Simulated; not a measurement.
# Co2Hg4, PBEsol with spin-orbit coupling: a self-consistent calculation at fixed positions

Program: an electronic-structure code (development build), plane waves with its own PAW datasets. The cell is a known structure type with other elements put in, at an estimated volume. It was generated, and needn't be a real material.

## Input

Lengths are in Å, energies in eV and positions fractional. Keys for the starting density, mixing and convergence are left out.

```yaml
crystal:
  lattice:
    - [0.0, 5.057292, 5.057292]
    - [5.057292, 0.0, 5.057292]
    - [5.057292, 5.057292, 0.0]
  atoms:
    - { symbol: Co, position: [0.0, 0.0, 0.0] }
    - { symbol: Co, position: [0.25, 0.25, 0.25] }
    - { symbol: Hg, position: [0.625, 0.625, 0.625] }
    - { symbol: Hg, position: [0.125, 0.625, 0.625] }
    - { symbol: Hg, position: [0.625, 0.625, 0.125] }
    - { symbol: Hg, position: [0.625, 0.125, 0.625] }
kpoints:
  mp_grid: { grid: [3, 3, 3], shift: [0.0, 0.0, 0.0] }
magnetization:
  noncollinear: true
  spin_orbit: true
scf:
  occupations: { method: cold, width: 0.2505 }
hamiltonian:
  pseudopotentials: { kind: paw_fr }
  xc: pbesol
basis:
  ecutwfc: 420
```

## Result

- Free energy: -65003.8389 eV per cell, -10833.9731 eV per atom (its zero depends on the PAW datasets)
- Energy extrapolated to zero smearing: -65003.8198 eV per cell
- Valence electrons: 114
- k-points at the start of the run: 4
- Spin: spinor wavefunctions, with every site's spin moment under 0.01 μB

Electrons near each atom are the smooth valence density's integral over a sphere (radii in Å: Co 1.39, Hg 1.40). The spheres may overlap, only waves up to 11 Å⁻¹ are summed, and the values aren't ionic charges.

| Atom | Electrons |
|---|---|
| Co 1 | 15.68 |
| Co 2 | 15.68 |
| Hg 3 | 18.40 |
| Hg 4 | 18.40 |
| Hg 5 | 18.40 |
| Hg 6 | 18.40 |

Long-wave Fourier components of the smooth valence density, as its integral over the cell times exp(-iG·r), in electrons:

| h k l | d, Å | Re | Im |
|---|---|---|---|
| 0 0 1 | 5.840 | -9.26 | 9.26 |
| 0 1 0 | 5.840 | -9.26 | 9.26 |
| 1 0 0 | 5.840 | -9.26 | 9.26 |
| 1 1 1 | 5.840 | -9.26 | -9.26 |
| 0 1 -1 | 3.576 | 27.0 | 0.00 |
| 1 0 -1 | 3.576 | 27.0 | 0.00 |
| 1 1 2 | 3.576 | 27.0 | 0.00 |
| 1 -1 0 | 3.576 | 27.0 | 0.00 |
| 1 2 1 | 3.576 | 27.0 | 0.00 |
| 2 1 1 | 3.576 | 27.0 | 0.00 |
| 0 1 2 | 3.050 | 30.5 | 30.5 |
| 0 2 1 | 3.050 | 30.5 | 30.5 |
| 1 0 2 | 3.050 | 30.5 | 30.5 |
| 1 1 -1 | 3.050 | 30.5 | -30.5 |

A later search on this cell and these settings reached a state 414 meV per atom lower, so the state above isn't the ground state.
